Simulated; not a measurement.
# Bi2C2O6Cu5Se7Sn2, a composed functional: a self-consistent calculation at fixed positions

Program: an electronic-structure code (development build), plane waves with its own PAW datasets. The cell is a stack of two films. It was generated, and needn't be a real material.

## Input

Lengths are in Å, energies in eV and positions fractional. Keys for the starting density, mixing and convergence are left out.

```yaml
crystal:
  lattice:
    - [5.799295, 0.053221, -0.010674]
    - [-2.846656, 5.500574, 0.139595]
    - [-0.028463, 0.360248, 15.049529]
  atoms:
    - { symbol: Bi, position: [0.222697, 0.871729, 0.003608] }
    - { symbol: Bi, position: [0.888459, 0.197473, 0.137619] }
    - { symbol: C, position: [0.209467, 0.855261, 0.19062] }
    - { symbol: C, position: [0.539204, 0.5382, 0.047866] }
    - { symbol: O, position: [0.099576, 0.494394, 0.236733] }
    - { symbol: O, position: [0.953482, 0.949263, 0.233138] }
    - { symbol: O, position: [0.301123, 0.196524, 0.111923] }
    - { symbol: O, position: [0.550814, 0.100005, 0.241566] }
    - { symbol: O, position: [0.88661, 0.631881, 0.103729] }
    - { symbol: O, position: [0.451518, 0.779852, 0.112367] }
    - { symbol: Cu, position: [0.507185, 0.561219, 0.898581], spin: 1.0 }
    - { symbol: Cu, position: [0.574258, 0.75799, 0.602079], spin: 1.0 }
    - { symbol: Cu, position: [0.268449, 0.160435, 0.506704], spin: 1.0 }
    - { symbol: Cu, position: [0.174808, 0.950764, 0.813796], spin: 1.0 }
    - { symbol: Cu, position: [0.706599, 0.957977, 0.317343], spin: 1.0 }
    - { symbol: Se, position: [0.57133, 0.247047, 0.865876] }
    - { symbol: Se, position: [0.868337, 0.864697, 0.955888] }
    - { symbol: Se, position: [0.671821, 0.461268, 0.559094] }
    - { symbol: Se, position: [0.329916, 0.675037, 0.75529] }
    - { symbol: Se, position: [0.086016, 0.233064, 0.359107] }
    - { symbol: Se, position: [0.9678, 0.024228, 0.655334] }
    - { symbol: Se, position: [0.405309, 0.876275, 0.46149] }
    - { symbol: Sn, position: [0.881597, 0.351984, 0.709001] }
    - { symbol: Sn, position: [0.010653, 0.588396, 0.406518] }
kpoints:
  mp_grid: { grid: [4, 3, 2], shift: [0.0, 0.0, 0.0] }
magnetization:
  spin_polarized: true
scf:
  occupations: { method: fermi_dirac, width: 0.0149 }
hamiltonian:
  pseudopotentials: { kind: paw }
  xc:
    exchange: { pbe: { weight: 1.0, kappa: 0.852, mu: 0.1343 } }
    correlation: { pbe: { weight: 1.0, beta: 0.0604 } }
basis:
  ecutwfc: 420
```

## Result

- Free energy: -111170.6702 eV per cell, -4632.1113 eV per atom (its zero depends on the PAW datasets)
- Energy extrapolated to zero smearing: -111170.6650 eV per cell
- Valence electrons: 309
- k-points at the start of the run: 14
- Spin: collinear

Electrons near each atom are the smooth valence density's integral over a sphere (radii in Å: Bi 1.40, C 1.06, O 0.95, Cu 1.40, Se 1.40, Sn 1.40). The spheres may overlap, only waves up to 11 Å⁻¹ are summed, and the values aren't ionic charges. The spin moments are the program's own, from other spheres that don't overlap.

| Atom | Electrons | Spin moment, μB |
|---|---|---|
| Bi 1 | 13.04 | 0.00 |
| Bi 2 | 12.61 | 0.00 |
| C 3 | 2.92 | 0.01 |
| C 4 | 3.00 | 0.00 |
| O 5 | 5.37 | 0.06 |
| O 6 | 5.50 | 0.10 |
| O 7 | 5.37 | 0.00 |
| O 8 | 5.45 | 0.02 |
| O 9 | 5.40 | 0.03 |
| O 10 | 5.39 | 0.03 |
| Cu 11 | 18.70 | 0.01 |
| Cu 12 | 18.63 | 0.02 |
| Cu 13 | 18.42 | 0.02 |
| Cu 14 | 18.44 | 0.00 |
| Cu 15 | 19.00 | 0.09 |
| Se 16 | 15.07 | 0.00 |
| Se 17 | 15.51 | 0.01 |
| Se 18 | 15.04 | 0.01 |
| Se 19 | 15.02 | 0.01 |
| Se 20 | 15.01 | 0.06 |
| Se 21 | 15.06 | 0.01 |
| Se 22 | 15.16 | 0.03 |
| Sn 23 | 12.20 | 0.00 |
| Sn 24 | 12.26 | 0.03 |

Long-wave Fourier components of the smooth valence density, as its integral over the cell times exp(-iG·r), in electrons:

| h k l | d, Å | Re | Im |
|---|---|---|---|
| 0 0 1 | 15.036 | -12.1 | 18.2 |
| 0 0 2 | 7.518 | 7.22 | 13.7 |
| 0 1 0 | 5.522 | 39.8 | 18.4 |
| 0 1 1 | 5.266 | -19.7 | -3.42 |
| 1 0 0 | 5.174 | -4.16 | -5.65 |
| 0 1 -1 | 5.104 | 14.6 | 32.2 |
| 1 -1 0 | 5.094 | 17.0 | 7.58 |
| 0 0 3 | 5.012 | -11.6 | 12.2 |
| 1 0 1 | 4.921 | 8.82 | -25.1 |
| 1 0 -1 | 4.865 | -8.15 | 26.3 |
| 1 -1 -1 | 4.864 | -19.7 | -39.8 |
| 1 -1 1 | 4.787 | 32.5 | -1.76 |
| 0 1 2 | 4.556 | -8.46 | 19.6 |
| 0 1 -2 | 4.351 | -9.53 | 8.17 |

This state isn't known to be the ground state.
